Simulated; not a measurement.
# Hg2F2, PBE: a self-consistent calculation at fixed positions

Program: an electronic-structure code (development build), plane waves with its own PAW datasets. The cell is a known structure type with other elements put in, at an estimated volume. It was generated, and needn't be a real material.

## Input

Lengths are in Å, energies in eV and positions fractional. Keys for the starting density, mixing and convergence are left out.

```yaml
crystal:
  lattice:
    - [3.613672, 0.0, 0.0]
    - [1.806836, -5.094788, 0.0]
    - [0.0, 0.0, -4.14129]
  atoms:
    - { symbol: Hg, position: [0.392, 0.216, 0.75] }
    - { symbol: Hg, position: [0.608, 0.784, 0.25] }
    - { symbol: F, position: [0.1333, 0.7334, 0.75] }
    - { symbol: F, position: [0.8667, 0.2666, 0.25] }
kpoints:
  mp_grid: { grid: [5, 4, 4], shift: [0.5, 0.5, 0.0] }
magnetization:
  spin_polarized: false
scf:
  occupations: { method: fermi_dirac }
  lower_state_search: "off"
hamiltonian:
  pseudopotentials: { kind: paw }
  xc: pbe
basis:
  ecutwfc: 420
```

## Result

- Free energy: -29241.5475 eV per cell, -7310.3869 eV per atom (its zero depends on the PAW datasets)
- Energy extrapolated to zero smearing: -29241.5148 eV per cell
- Valence electrons: 54
- k-points at the start of the run: 30
- Spin: not polarised

Electrons near each atom are the smooth valence density's integral over a sphere (radii in Å: Hg 1.40, F 0.96). The spheres may overlap, only waves up to 11 Å⁻¹ are summed, and the values aren't ionic charges.

| Atom | Electrons |
|---|---|
| Hg 1 | 18.30 |
| Hg 2 | 18.30 |
| F 3 | 6.58 |
| F 4 | 6.58 |

Long-wave Fourier components of the smooth valence density, as its integral over the cell times exp(-iG·r), in electrons:

| h k l | d, Å | Re | Im |
|---|---|---|---|
| 0 1 0 | 5.095 | 5.80 | 0.00 |
| 1 0 0 | 3.406 | -13.6 | 0.00 |
| 1 1 0 | 3.406 | -13.6 | 0.00 |
| 0 1 1 | 3.214 | 14.4 | 0.00 |
| 0 1 -1 | 3.214 | -14.4 | 0.00 |
| 1 0 1 | 2.631 | 21.4 | 0.00 |
| 1 0 -1 | 2.631 | -21.4 | 0.00 |
| 1 1 1 | 2.631 | -21.4 | 0.00 |
| 1 1 -1 | 2.631 | 21.4 | 0.00 |
| 0 2 0 | 2.547 | -29.1 | 0.00 |
| 1 2 0 | 2.475 | 1.44 | 0.00 |
| 1 -1 0 | 2.475 | 1.44 | 0.00 |
| 0 2 1 | 2.170 | 9.16 | 0.00 |
| 0 2 -1 | 2.170 | -9.16 | 0.00 |

This state isn't known to be the ground state.
